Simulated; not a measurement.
# Bi2Tl4Be2S8, PBE: a self-consistent calculation at fixed positions

Program: an electronic-structure code (development build), plane waves with its own PAW datasets. The cell is a known structure type with other elements put in, at an estimated volume. It was generated, and needn't be a real material.

## Input

Lengths are in Å, energies in eV and positions fractional. Keys for the starting density, mixing and convergence are left out.

```yaml
crystal:
  lattice:
    - [0.0, 8.05942, 0.0]
    - [7.582075, -4.02971, 0.0]
    - [2.16681, 0.0, -6.259836]
  atoms:
    - { symbol: Bi, position: [0.62385, 0.0, 0.75] }
    - { symbol: Bi, position: [0.37615, 0.0, 0.25] }
    - { symbol: Tl, position: [0.62381, 0.4984, 0.76771] }
    - { symbol: Tl, position: [0.12541, 0.5016, 0.73229] }
    - { symbol: Tl, position: [0.37619, 0.5016, 0.23229] }
    - { symbol: Tl, position: [0.87459, 0.4984, 0.26771] }
    - { symbol: Be, position: [0.1226, 0.0, 0.75] }
    - { symbol: Be, position: [0.8774, 0.0, 0.25] }
    - { symbol: S, position: [0.2008, 0.1932, 0.9984] }
    - { symbol: S, position: [0.0076, 0.8068, 0.5016] }
    - { symbol: S, position: [0.7992, 0.8068, 0.0016] }
    - { symbol: S, position: [0.9924, 0.1932, 0.4984] }
    - { symbol: S, position: [0.4457, 0.2132, 0.5359] }
    - { symbol: S, position: [0.2325, 0.7868, 0.9641] }
    - { symbol: S, position: [0.5543, 0.7868, 0.4641] }
    - { symbol: S, position: [0.7675, 0.2132, 0.0359] }
kpoints:
  mp_grid: { grid: [3, 3, 3], shift: [0.0, 0.0, 0.0] }
magnetization:
  spin_polarized: false
scf:
  occupations: { method: fermi_dirac }
  lower_state_search: "off"
hamiltonian:
  pseudopotentials: { kind: paw }
  xc: pbe
basis:
  ecutwfc: 420
```

## Result

- Free energy: -77975.9392 eV per cell, -4873.4962 eV per atom (its zero depends on the PAW datasets)
- Energy extrapolated to zero smearing: -77975.8264 eV per cell
- Valence electrons: 134
- k-points at the start of the run: 10
- Spin: not polarised

Electrons near each atom are the smooth valence density's integral over a sphere (radii in Å: Bi 1.40, Tl 1.40, Be 1.31, S 1.32). The spheres may overlap, only waves up to 11 Å⁻¹ are summed, and the values aren't ionic charges.

| Atom | Electrons |
|---|---|
| Bi 1 | 12.60 |
| Bi 2 | 12.60 |
| Tl 3 | 11.16 |
| Tl 4 | 11.16 |
| Tl 5 | 11.16 |
| Tl 6 | 11.16 |
| Be 7 | 1.33 |
| Be 8 | 1.33 |
| S 9 | 5.15 |
| S 10 | 5.15 |
| S 11 | 5.15 |
| S 12 | 5.15 |
| S 13 | 5.20 |
| S 14 | 5.20 |
| S 15 | 5.20 |
| S 16 | 5.20 |

Long-wave Fourier components of the smooth valence density, as its integral over the cell times exp(-iG·r), in electrons:

| h k l | d, Å | Re | Im |
|---|---|---|---|
| 0 1 0 | 7.165 | -4.22 | 0.00 |
| 1 0 0 | 7.025 | -11.5 | 0.00 |
| 1 -1 0 | 7.025 | -11.5 | 0.00 |
| 1 0 1 | 5.097 | -11.7 | 0.00 |
| 1 -1 -1 | 5.097 | 11.7 | 0.00 |
| 1 0 -1 | 4.340 | 10.6 | 0.00 |
| 1 -1 1 | 4.340 | -10.6 | 0.00 |
| 1 1 0 | 4.109 | -12.4 | 0.00 |
| 1 -2 0 | 4.109 | -12.4 | 0.00 |
| 2 -1 0 | 4.030 | -2.58 | 0.00 |
| 1 1 1 | 3.988 | -9.31 | 0.00 |
| 1 -2 -1 | 3.988 | 9.31 | 0.00 |
| 0 2 0 | 3.583 | 29.7 | 0.00 |
| 2 0 0 | 3.512 | 0.28 | 0.00 |

This state isn't known to be the ground state.
